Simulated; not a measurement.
# In2MgC2O6, PBE: a self-consistent calculation at fixed positions

Program: an electronic-structure code (development build), plane waves with its own PAW datasets. The cell is a known structure type with other elements put in, then strained and with its atoms displaced. It was generated, and needn't be a real material.

## Input

Lengths are in Å, energies in eV and positions fractional. Keys for the starting density, mixing and convergence are left out.

```yaml
crystal:
  lattice:
    - [2.487139, 4.400093, -0.099758]
    - [-2.577304, 4.45215, -0.06802]
    - [-0.005071, -3.057952, 5.708455]
  atoms:
    - { symbol: In, position: [0.219362, 0.198375, 0.607743] }
    - { symbol: In, position: [0.799099, 0.807536, 0.388425] }
    - { symbol: Mg, position: [0.023539, 0.009603, 0.031114] }
    - { symbol: C, position: [0.620548, 0.56774, 0.747175] }
    - { symbol: C, position: [0.407685, 0.401216, 0.2311] }
    - { symbol: O, position: [0.812709, 0.269577, 0.768501] }
    - { symbol: O, position: [0.651951, 0.813549, 0.745281] }
    - { symbol: O, position: [0.316139, 0.666946, 0.758839] }
    - { symbol: O, position: [0.199219, 0.692677, 0.239377] }
    - { symbol: O, position: [0.314719, 0.212577, 0.213715] }
    - { symbol: O, position: [0.696954, 0.324562, 0.231016] }
kpoints:
  mp_grid: { grid: [4, 4, 3], shift: [0.0, 0.5, 0.5] }
magnetization:
  spin_polarized: false
scf:
  occupations: { method: fermi_dirac }
  lower_state_search: "off"
hamiltonian:
  pseudopotentials: { kind: paw }
  xc: pbe
basis:
  ecutwfc: 420
```

## Result

- Free energy: -17023.6488 eV per cell, -1547.6044 eV per atom (its zero depends on the PAW datasets)
- Energy extrapolated to zero smearing: -17023.6436 eV per cell
- Valence electrons: 80
- k-points at the start of the run: 24
- Spin: not polarised

Electrons near each atom are the smooth valence density's integral over a sphere (radii in Å: In 1.40, Mg 1.40, C 1.06, O 0.95). The spheres may overlap, only waves up to 11 Å⁻¹ are summed, and the values aren't ionic charges.

| Atom | Electrons |
|---|---|
| In 1 | 11.51 |
| In 2 | 11.48 |
| Mg 3 | 9.33 |
| C 4 | 5.11 |
| C 5 | 6.03 |
| O 6 | 5.84 |
| O 7 | 5.86 |
| O 8 | 5.83 |
| O 9 | 5.95 |
| O 10 | 6.11 |
| O 11 | 5.95 |

Long-wave Fourier components of the smooth valence density, as its integral over the cell times exp(-iG·r), in electrons:

| h k l | d, Å | Re | Im |
|---|---|---|---|
| 0 0 1 | 5.649 | -4.88 | -1.74 |
| 1 1 -1 | 4.320 | 2.74 | -0.63 |
| 0 1 0 | 4.282 | 5.61 | -1.74 |
| 1 0 0 | 4.188 | 3.24 | -1.62 |
| 0 1 -1 | 3.941 | 2.49 | -1.91 |
| 1 0 -1 | 3.922 | 4.22 | 1.31 |
| 1 1 0 | 3.861 | 2.82 | -0.19 |
| 1 1 -2 | 3.119 | 2.25 | -1.47 |
| 0 1 1 | 3.052 | 1.77 | -2.32 |
| 1 0 1 | 2.992 | 2.37 | -4.04 |
| 0 0 2 | 2.825 | -19.5 | -5.37 |
| 1 0 -2 | 2.715 | 28.9 | -1.08 |
| 0 1 -2 | 2.703 | 28.0 | 1.64 |
| 1 1 1 | 2.642 | 28.5 | -2.79 |

This state isn't known to be the ground state.
